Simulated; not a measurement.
# O6Ba2Te2, a composed functional: a self-consistent calculation at fixed positions

Program: an electronic-structure code (development build), plane waves with its own PAW datasets. The cell is a slab in vacuum. It was generated, and needn't be a real material.

## Input

Lengths are in Å, energies in eV and positions fractional. Keys for the starting density, mixing and convergence are left out.

```yaml
crystal:
  lattice:
    - [9.169075, 0.0, 0.0]
    - [-1.065388, 4.419805, 0.0]
    - [0.0, 0.0, 16.045353]
  atoms:
    - { symbol: O, position: [0.720504, 0.368147, 0.265141] }
    - { symbol: O, position: [0.688514, 0.813342, 0.022172] }
    - { symbol: O, position: [0.92936, 0.95745, 0.137526] }
    - { symbol: O, position: [0.513123, 0.231753, 0.113497] }
    - { symbol: O, position: [0.273711, 0.703251, 0.113122] }
    - { symbol: O, position: [0.956368, 0.323555, 0.029353] }
    - { symbol: Ba, position: [0.038395, 0.472893, 0.213924] }
    - { symbol: Ba, position: [0.616087, 0.796214, 0.174859] }
    - { symbol: Te, position: [0.26673, 0.152779, 0.10082] }
    - { symbol: Te, position: [0.92744, 0.976631, 0.034616] }
kpoints:
  mp_grid: { grid: [2, 4, 1], shift: [0.0, 0.5, 0.0] }
magnetization:
  spin_polarized: false
scf:
  occupations: { method: methfessel_paxton, width: 0.0789 }
  lower_state_search: "off"
hamiltonian:
  pseudopotentials: { kind: paw }
  xc: { exchange: { rpbe: 0.42, slater: 0.58 }, correlation: vwn5 }
basis:
  ecutwfc: 420
```

## Result

- Free energy: -28984.8892 eV per cell, -2898.4889 eV per atom (its zero depends on the PAW datasets)
- Energy extrapolated to zero smearing: -28984.8913 eV per cell
- Valence electrons: 88
- k-points at the start of the run: 4
- Spin: not polarised

Electrons near each atom are the smooth valence density's integral over a sphere (radii in Å: O 0.95, Ba 1.40, Te 1.40). The spheres may overlap, only waves up to 11 Å⁻¹ are summed, and the values aren't ionic charges.

| Atom | Electrons |
|---|---|
| O 1 | 5.36 |
| O 2 | 5.45 |
| O 3 | 5.97 |
| O 4 | 5.43 |
| O 5 | 5.55 |
| O 6 | 6.12 |
| Ba 7 | 7.34 |
| Ba 8 | 7.38 |
| Te 9 | 13.95 |
| Te 10 | 16.39 |

Long-wave Fourier components of the smooth valence density, as the integral over the cell of the density times exp(-iG·r), in electrons:

| h k l | d, Å | Re | Im |
|---|---|---|---|
| 0 0 1 | 16.045 | 58.5 | -50.4 |
| 1 0 0 | 8.914 | 14.1 | 5.96 |
| 0 0 2 | 8.023 | 11.4 | -50.2 |
| 1 0 1 | 7.792 | 13.5 | -2.70 |
| 1 0 -1 | 7.792 | 10.8 | 3.92 |
| 1 0 2 | 5.963 | 0.60 | -3.02 |
| 1 0 -2 | 5.963 | 18.9 | 2.60 |
| 0 0 3 | 5.348 | -4.19 | -25.9 |
| 1 0 3 | 4.586 | -1.94 | 11.5 |
| 1 0 -3 | 4.586 | 24.3 | 15.2 |
| 2 0 0 | 4.457 | 0.51 | 5.17 |
| 0 1 0 | 4.420 | 14.7 | -6.13 |
| 1 -1 0 | 4.390 | 13.7 | 4.53 |
| 2 0 1 | 4.294 | 0.26 | 12.1 |

This state isn't known to be the ground state.
